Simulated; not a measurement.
# N2Al4O8, r2SCAN: a self-consistent calculation at fixed positions

Program: an electronic-structure code (development build), plane waves with its own PAW datasets. The cell is a known structure type with other elements put in, at an estimated volume. It was generated, and needn't be a real material.

## Input

Lengths are in Å, energies in eV and positions fractional. Keys for the starting density, mixing and convergence are left out.

```yaml
crystal:
  lattice:
    - [0.0, 3.935032, 3.935032]
    - [3.935032, 0.0, 3.935032]
    - [3.935032, 3.935032, 0.0]
  atoms:
    - { symbol: "N", position: [0.0, 0.0, 0.0] }
    - { symbol: "N", position: [0.25, 0.25, 0.25] }
    - { symbol: Al, position: [0.625, 0.625, 0.625] }
    - { symbol: Al, position: [0.125, 0.625, 0.625] }
    - { symbol: Al, position: [0.625, 0.625, 0.125] }
    - { symbol: Al, position: [0.625, 0.125, 0.625] }
    - { symbol: O, position: [0.375, 0.375, 0.375] }
    - { symbol: O, position: [0.375, 0.875, 0.875] }
    - { symbol: O, position: [0.375, 0.375, 0.875] }
    - { symbol: O, position: [0.875, 0.375, 0.875] }
    - { symbol: O, position: [0.875, 0.375, 0.375] }
    - { symbol: O, position: [0.875, 0.875, 0.875] }
    - { symbol: O, position: [0.375, 0.875, 0.375] }
    - { symbol: O, position: [0.875, 0.875, 0.375] }
kpoints:
  mp_grid: { grid: [4, 4, 4], shift: [0.0, 0.0, 0.0] }
magnetization:
  spin_polarized: false
scf:
  occupations: { method: fermi_dirac }
  lower_state_search: "off"
hamiltonian:
  pseudopotentials: { kind: paw }
  xc: r2scan
basis:
  ecutwfc: 500
```

## Result

- Free energy: -7474.7560 eV per cell, -533.9111 eV per atom (its zero depends on the PAW datasets)
- Energy extrapolated to zero smearing: -7474.6858 eV per cell
- Valence electrons: 70
- k-points at the start of the run: 8
- Spin: not polarised

Electrons near each atom are the smooth valence density's integral over a sphere (radii in Å: N 1.02, Al 1.40, O 0.95). The spheres may overlap, only waves up to 11 Å⁻¹ are summed, and the values aren't ionic charges.

| Atom | Electrons |
|---|---|
| N 1 | 4.51 |
| N 2 | 4.51 |
| Al 3 | 3.39 |
| Al 4 | 3.39 |
| Al 5 | 3.39 |
| Al 6 | 3.39 |
| O 7 | 5.79 |
| O 8 | 5.79 |
| O 9 | 5.79 |
| O 10 | 5.79 |
| O 11 | 5.79 |
| O 12 | 5.79 |
| O 13 | 5.79 |
| O 14 | 5.79 |

Long-wave Fourier components of the smooth valence density, as its integral over the cell times exp(-iG·r), in electrons:

| h k l | d, Å | Re | Im |
|---|---|---|---|
| 0 0 1 | 4.544 | 2.03 | -2.03 |
| 0 1 0 | 4.544 | 2.03 | -2.03 |
| 1 0 0 | 4.544 | 2.03 | -2.03 |
| 1 1 1 | 4.544 | 2.03 | 2.03 |
| 0 1 -1 | 2.783 | 5.75 | 0.00 |
| 1 0 -1 | 2.783 | 5.75 | 0.00 |
| 1 1 2 | 2.783 | 5.75 | 0.00 |
| 1 -1 0 | 2.783 | 5.75 | 0.00 |
| 1 2 1 | 2.783 | 5.75 | 0.00 |
| 2 1 1 | 2.783 | 5.75 | 0.00 |
| 0 1 2 | 2.373 | 2.44 | 2.44 |
| 0 2 1 | 2.373 | 2.44 | 2.44 |
| 1 0 2 | 2.373 | 2.44 | 2.44 |
| 1 1 -1 | 2.373 | 2.44 | -2.44 |

This state isn't known to be the ground state.
